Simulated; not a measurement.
# Ba3V2O8, a composed functional: a self-consistent calculation at fixed positions

Program: an electronic-structure code (development build), plane waves with its own PAW datasets. The cell is strained, with displaced atoms. It was generated, and needn't be a real material.

## Input

Lengths are in Å, energies in eV and positions fractional. Keys for the starting density, mixing and convergence are left out.

```yaml
crystal:
  lattice:
    - [2.92294886, 1.66086105, 7.1923913]
    - [-2.9154741, 1.6609215, 7.18933233]
    - [0.00378974, -3.3921428, 7.20740889]
  atoms:
    - { symbol: Ba, position: [0.99188514, 0.00364258, 0.00426042] }
    - { symbol: Ba, position: [0.78159213, 0.79347574, 0.80577024] }
    - { symbol: Ba, position: [0.21436402, 0.19908812, 0.20316412] }
    - { symbol: V, position: [0.59063919, 0.60053421, 0.60101624] }
    - { symbol: V, position: [0.41087428, 0.41715501, 0.4026113] }
    - { symbol: O, position: [0.67475627, 0.67022757, 0.65939888] }
    - { symbol: O, position: [0.33969343, 0.32024005, 0.33170577] }
    - { symbol: O, position: [0.72904529, 0.25223875, 0.72359154] }
    - { symbol: O, position: [0.72782269, 0.72306485, 0.24378328] }
    - { symbol: O, position: [0.26549991, 0.71836098, 0.72547913] }
    - { symbol: O, position: [0.27826684, 0.74620359, 0.27240957] }
    - { symbol: O, position: [0.74342437, 0.28130013, 0.27884695] }
    - { symbol: O, position: [0.28954192, 0.26198882, 0.74034672] }
kpoints:
  mp_grid: { grid: [4, 4, 4], shift: [0.0, 0.0, 0.5] }
magnetization:
  spin_polarized: false
scf:
  occupations: { method: cold, width: 0.0461 }
  lower_state_search: "off"
hamiltonian:
  pseudopotentials: { kind: paw }
  xc: { exchange: r2scan, correlation: pbe }
basis:
  ecutwfc: 500
```

## Result

- Free energy: -28292.7829 eV per cell, -2176.3679 eV per atom (its zero depends on the PAW datasets)
- Energy extrapolated to zero smearing: -28292.7829 eV per cell
- Valence electrons: 104
- k-points at the start of the run: 32
- Spin: not polarised

Electrons near each atom are the smooth valence density's integral over a sphere (radii in Å: Ba 1.40, V 1.40, O 0.95). The spheres may overlap, only waves up to 11 Å⁻¹ are summed, and the values aren't ionic charges.

| Atom | Electrons |
|---|---|
| Ba 1 | 7.33 |
| Ba 2 | 7.33 |
| Ba 3 | 7.33 |
| V 4 | 15.78 |
| V 5 | 15.63 |
| O 6 | 5.95 |
| O 7 | 5.72 |
| O 8 | 5.75 |
| O 9 | 5.72 |
| O 10 | 5.85 |
| O 11 | 5.85 |
| O 12 | 5.82 |
| O 13 | 5.80 |

Long-wave Fourier components of the smooth valence density, as its integral over the cell times exp(-iG·r), in electrons:

| h k l | d, Å | Re | Im |
|---|---|---|---|
| 1 1 1 | 7.196 | 2.13 | -0.16 |
| 0 0 1 | 4.927 | -16.1 | -0.33 |
| 1 0 0 | 4.920 | -18.9 | 0.89 |
| 0 1 0 | 4.918 | -16.3 | 0.61 |
| 1 0 1 | 4.586 | 9.29 | -0.09 |
| 0 1 1 | 4.582 | 9.46 | 0.37 |
| 1 1 0 | 4.565 | 9.34 | -0.99 |
| 1 1 2 | 3.701 | -18.3 | 2.03 |
| 2 1 1 | 3.685 | -16.2 | 1.09 |
| 1 2 1 | 3.682 | -16.6 | 0.94 |
| 2 2 2 | 3.598 | -26.3 | 2.73 |
| 2 1 2 | 3.290 | 20.9 | -1.34 |
| 1 2 2 | 3.287 | 21.4 | -3.70 |
| 2 2 1 | 3.272 | 20.4 | -1.12 |

This state isn't known to be the ground state.
